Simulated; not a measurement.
# Na3F3O3Cr, PBE: a self-consistent calculation at fixed positions

Program: an electronic-structure code (development build), plane waves with its own PAW datasets. The cell is a known structure type with other elements put in, at an estimated volume. It was generated, and needn't be a real material.

## Input

Lengths are in Å, energies in eV and positions fractional. Keys for the starting density, mixing and convergence are left out.

```yaml
crystal:
  lattice:
    - [0.0, -3.167608, 4.557006]
    - [2.67651, -1.694118, -4.557006]
    - [5.753767, 0.0, 0.0]
  atoms:
    - { symbol: Na, position: [0.2275, 0.455, 0.3175] }
    - { symbol: F, position: [0.8246, 0.9566, 0.6908] }
    - { symbol: F, position: [0.3526, 0.1772, 0.6908] }
    - { symbol: F, position: [0.132, 0.4846, 0.6908] }
    - { symbol: O, position: [0.2542, 0.1548, 0.1533] }
    - { symbol: O, position: [0.6919, 0.9461, 0.1533] }
    - { symbol: O, position: [0.9006, 0.5925, 0.1533] }
    - { symbol: Cr, position: [0.0, 0.0, 0.0] }
    - { symbol: Na, position: [0.7349, 0.4698, 0.7953] }
    - { symbol: Na, position: [0.51, 0.02, 0.47] }
kpoints:
  mp_grid: { grid: [4, 5, 4], shift: [0.0, 0.0, 0.0] }
magnetization:
  spin_polarized: false
scf:
  occupations: { method: fermi_dirac, width: 0.0709 }
  lower_state_search: "off"
hamiltonian:
  pseudopotentials: { kind: paw }
  xc: pbe
basis:
  ecutwfc: 420
```

## Result

- Free energy: -11970.5977 eV per cell, -1197.0598 eV per atom (its zero depends on the PAW datasets)
- Energy extrapolated to zero smearing: -11970.5977 eV per cell
- Valence electrons: 80
- k-points at the start of the run: 42
- Spin: not polarised

Electrons near each atom are the smooth valence density's integral over a sphere (radii in Å: Na 1.40, F 0.96, O 0.95, Cr 1.40). The spheres may overlap, only waves up to 11 Å⁻¹ are summed, and the values aren't ionic charges.

| Atom | Electrons |
|---|---|
| Na 1 | 8.44 |
| F 2 | 6.71 |
| F 3 | 6.71 |
| F 4 | 6.71 |
| O 5 | 5.58 |
| O 6 | 5.58 |
| O 7 | 5.58 |
| Cr 8 | 15.04 |
| Na 9 | 8.41 |
| Na 10 | 8.47 |

Long-wave Fourier components of the smooth valence density, as its integral over the cell times exp(-iG·r), in electrons:

| h k l | d, Å | Re | Im |
|---|---|---|---|
| 0 0 1 | 4.779 | 4.99 | 3.66 |
| 0 1 1 | 4.557 | 9.57 | 0.83 |
| 1 0 0 | 4.557 | 9.57 | -0.83 |
| 1 -1 0 | 4.557 | 9.57 | 0.83 |
| 1 0 1 | 3.992 | 9.57 | 8.53 |
| 1 -1 -1 | 3.992 | 9.57 | -8.53 |
| 0 1 0 | 3.992 | 9.57 | -8.53 |
| 0 1 2 | 2.873 | 21.8 | -5.89 |
| 1 0 -1 | 2.873 | 21.8 | 5.89 |
| 1 -1 1 | 2.873 | 21.8 | -5.89 |
| 1 1 1 | 2.775 | 16.5 | -2.05 |
| 2 -1 0 | 2.775 | 16.5 | 2.05 |
| 1 -2 -1 | 2.775 | 16.5 | -2.05 |
| 1 0 2 | 2.462 | 0.59 | -4.44 |

This state isn't known to be the ground state.
